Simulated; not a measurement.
# Ge2Ag2Bi, PBEsol: a self-consistent calculation at fixed positions

Program: an electronic-structure code (development build), plane waves with its own PAW datasets. The cell is a known structure type with other elements put in, then strained and with its atoms displaced. It was generated, and needn't be a real material.

## Input

Lengths are in Å, energies in eV and positions fractional. Keys for the starting density, mixing and convergence are left out.

```yaml
crystal:
  lattice:
    - [-0.133283, 4.499169, -0.155168]
    - [4.288123, -0.133283, 0.108871]
    - [1.950364, 2.364029, -5.229505]
  atoms:
    - { symbol: Ge, position: [0.393854, 0.372207, 0.22514] }
    - { symbol: Ge, position: [0.610107, 0.622301, 0.774539] }
    - { symbol: Ag, position: [0.741058, 0.259723, 0.495978] }
    - { symbol: Ag, position: [0.256185, 0.73632, 0.500526] }
    - { symbol: Bi, position: [0.980938, 0.996997, 0.012197] }
kpoints:
  mp_grid: { grid: [5, 5, 4], shift: [0.0, 0.0, 0.0] }
magnetization:
  spin_polarized: false
scf:
  occupations: { method: fermi_dirac }
  lower_state_search: "off"
hamiltonian:
  pseudopotentials: { kind: paw }
  xc: pbesol
basis:
  ecutwfc: 420
```

## Result

- Free energy: -35792.3968 eV per cell, -7158.4794 eV per atom (its zero depends on the PAW datasets)
- Energy extrapolated to zero smearing: -35792.3564 eV per cell
- Valence electrons: 81
- k-points at the start of the run: 51
- Spin: not polarised

Electrons near each atom are the smooth valence density's integral over a sphere (radii in Å: Ge 1.40, Ag 1.40, Bi 1.40). The spheres may overlap, only waves up to 11 Å⁻¹ are summed, and the values aren't ionic charges.

| Atom | Electrons |
|---|---|
| Ge 1 | 13.10 |
| Ge 2 | 13.08 |
| Ag 3 | 18.22 |
| Ag 4 | 18.21 |
| Bi 5 | 12.69 |

Long-wave Fourier components of the smooth valence density, as its integral over the cell times exp(-iG·r), in electrons:

| h k l | d, Å | Re | Im |
|---|---|---|---|
| 0 0 1 | 5.193 | -17.3 | -1.25 |
| 1 0 1 | 4.222 | -4.46 | 0.69 |
| 0 1 0 | 4.023 | -7.78 | -0.11 |
| 1 0 0 | 4.021 | -8.64 | 1.42 |
| 0 1 1 | 3.893 | -6.08 | -0.85 |
| 1 -1 0 | 3.190 | 2.04 | 0.35 |
| 1 1 1 | 3.010 | 1.93 | -0.21 |
| 1 0 2 | 2.834 | 15.7 | -0.41 |
| 1 -1 1 | 2.824 | 32.0 | 0.32 |
| 0 1 -1 | 2.755 | 19.9 | 0.85 |
| 1 0 -1 | 2.656 | 16.4 | 1.21 |
| 0 1 2 | 2.632 | 13.7 | -0.78 |
| 1 -1 -1 | 2.623 | 33.6 | 0.71 |
| 1 1 2 | 2.618 | 32.8 | 0.90 |

This state isn't known to be the ground state.
